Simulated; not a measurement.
# MoGa15P16, PBE +U: a self-consistent calculation at fixed positions

Program: an electronic-structure code (development build), plane waves with its own PAW datasets. The cell is a crystal's, with a point defect. It was generated, and needn't be a real material.

## Input

Lengths are in Å, energies in eV and positions fractional. Keys for the starting density, mixing and convergence are left out.

```yaml
crystal:
  lattice:
    - [-5.43799962, 5.43799962, 5.43799962]
    - [5.43799962, -5.43799962, 5.43799962]
    - [5.43799962, 5.43799962, -5.43799962]
  atoms:
    - { symbol: Mo, position: [0.0, 0.0, 0.0] }
    - { symbol: Ga, position: [0.0, 0.25, 0.75] }
    - { symbol: Ga, position: [0.0, 0.5, 0.5] }
    - { symbol: Ga, position: [0.0, 0.75, 0.25] }
    - { symbol: Ga, position: [0.25, 0.0, 0.75] }
    - { symbol: Ga, position: [0.25, 0.25, 0.5] }
    - { symbol: Ga, position: [0.25, 0.5, 0.25] }
    - { symbol: Ga, position: [0.25, 0.75, 0.0] }
    - { symbol: Ga, position: [0.5, 0.0, 0.5] }
    - { symbol: Ga, position: [0.5, 0.25, 0.25] }
    - { symbol: Ga, position: [0.5, 0.5, 0.0] }
    - { symbol: Ga, position: [0.5, 0.75, 0.75] }
    - { symbol: Ga, position: [0.75, 0.0, 0.25] }
    - { symbol: Ga, position: [0.75, 0.25, 0.0] }
    - { symbol: Ga, position: [0.75, 0.5, 0.75] }
    - { symbol: Ga, position: [0.75, 0.75, 0.5] }
    - { symbol: P, position: [0.25, 0.25, 0.25] }
    - { symbol: P, position: [0.25, 0.5, 0.0] }
    - { symbol: P, position: [0.25, 0.75, 0.75] }
    - { symbol: P, position: [0.25, 0.0, 0.5] }
    - { symbol: P, position: [0.5, 0.25, 0.0] }
    - { symbol: P, position: [0.5, 0.5, 0.75] }
    - { symbol: P, position: [0.5, 0.75, 0.5] }
    - { symbol: P, position: [0.5, 0.0, 0.25] }
    - { symbol: P, position: [0.75, 0.25, 0.75] }
    - { symbol: P, position: [0.75, 0.5, 0.5] }
    - { symbol: P, position: [0.75, 0.75, 0.25] }
    - { symbol: P, position: [0.75, 0.0, 0.0] }
    - { symbol: P, position: [0.0, 0.25, 0.5] }
    - { symbol: P, position: [0.0, 0.5, 0.25] }
    - { symbol: P, position: [0.0, 0.75, 0.0] }
    - { symbol: P, position: [0.0, 0.0, 0.75] }
kpoints:
  mp_grid: { grid: [3, 3, 3], shift: [0.5, 0.5, 0.5] }
magnetization:
  spin_polarized: true
  initial_magnetization: 3.0
scf:
  occupations: { method: fermi_dirac }
hamiltonian:
  pseudopotentials: { kind: paw }
  xc: pbe
  hubbard:
    projectors: all-electron-ortho-atomic
    sites: [{ species: Mo, l: d, u_eff: 2.71 }]
basis:
  ecutwfc: 420
```

## Result

- Free energy: -73800.7725 eV per cell, -2306.2741 eV per atom (its zero depends on the PAW datasets)
- Energy extrapolated to zero smearing: -73800.7703 eV per cell
- Valence electrons: 289
- k-points at the start of the run: 14 (the crystal's symmetry wasn't imposed)
- Spin: collinear

Electrons near each atom are the smooth valence density's integral over a sphere (radii in Å: Mo 1.40, Ga 1.40, P 1.39). The spheres may overlap, only waves up to 11 Å⁻¹ are summed, and the values aren't ionic charges. The spin moments are the program's own, from other spheres that don't overlap.

| Atom | Electrons | Spin moment, μB |
|---|---|---|
| Mo 1 | 12.85 | 0.63 |
| Ga 2 | 12.31 | 0.00 |
| Ga 3 | 12.30 | 0.00 |
| Ga 4 | 12.31 | 0.00 |
| Ga 5 | 12.31 | 0.00 |
| Ga 6 | 12.30 | 0.01 |
| Ga 7 | 12.31 | 0.00 |
| Ga 8 | 12.30 | 0.01 |
| Ga 9 | 12.30 | 0.00 |
| Ga 10 | 12.31 | 0.00 |
| Ga 11 | 12.29 | 0.00 |
| Ga 12 | 12.31 | 0.00 |
| Ga 13 | 12.31 | 0.00 |
| Ga 14 | 12.30 | 0.01 |
| Ga 15 | 12.31 | 0.00 |
| Ga 16 | 12.30 | 0.01 |
| P 17 | 4.80 | -0.01 |
| P 18 | 4.68 | 0.00 |
| P 19 | 4.68 | 0.00 |
| P 20 | 4.68 | 0.00 |
| P 21 | 4.68 | 0.00 |
| P 22 | 4.68 | 0.00 |
| P 23 | 4.68 | 0.00 |
| P 24 | 4.68 | 0.00 |
| P 25 | 4.68 | 0.00 |
| P 26 | 4.68 | 0.00 |
| P 27 | 4.68 | 0.00 |
| P 28 | 4.80 | -0.01 |
| P 29 | 4.68 | 0.00 |
| P 30 | 4.68 | 0.00 |
| P 31 | 4.80 | -0.01 |
| P 32 | 4.80 | -0.01 |

Eigenvalues of the Hubbard occupation matrices (spin up; spin down):

- Mo 1 4d: 0.41 0.44 0.44 0.90 0.93; 0.11 0.35 0.39 0.39 0.87

Long-wave Fourier components of the smooth valence density, as its integral over the cell times exp(-iG·r), in electrons:

| h k l | d, Å | Re | Im |
|---|---|---|---|
| 1 0 0 | 7.691 | 0.53 | 0.00 |
| 0 0 1 | 7.691 | 0.51 | 0.00 |
| 0 1 0 | 7.691 | 0.53 | 0.00 |
| 0 1 -1 | 7.691 | 0.53 | 0.00 |
| 1 0 -1 | 7.691 | 0.53 | 0.00 |
| 1 -1 0 | 7.691 | 0.51 | 0.00 |
| 1 1 -1 | 5.438 | 0.11 | 0.00 |
| 1 -1 1 | 5.438 | 0.09 | 0.00 |
| 1 -1 -1 | 5.438 | 0.09 | 0.00 |
| 1 1 0 | 4.440 | -0.26 | 0.01 |
| 0 1 -2 | 4.440 | -0.29 | 0.02 |
| 1 0 1 | 4.440 | -0.29 | 0.02 |
| 1 1 -2 | 4.440 | -0.26 | 0.01 |
| 1 -2 1 | 4.440 | -0.29 | 0.02 |

This state isn't known to be the ground state.
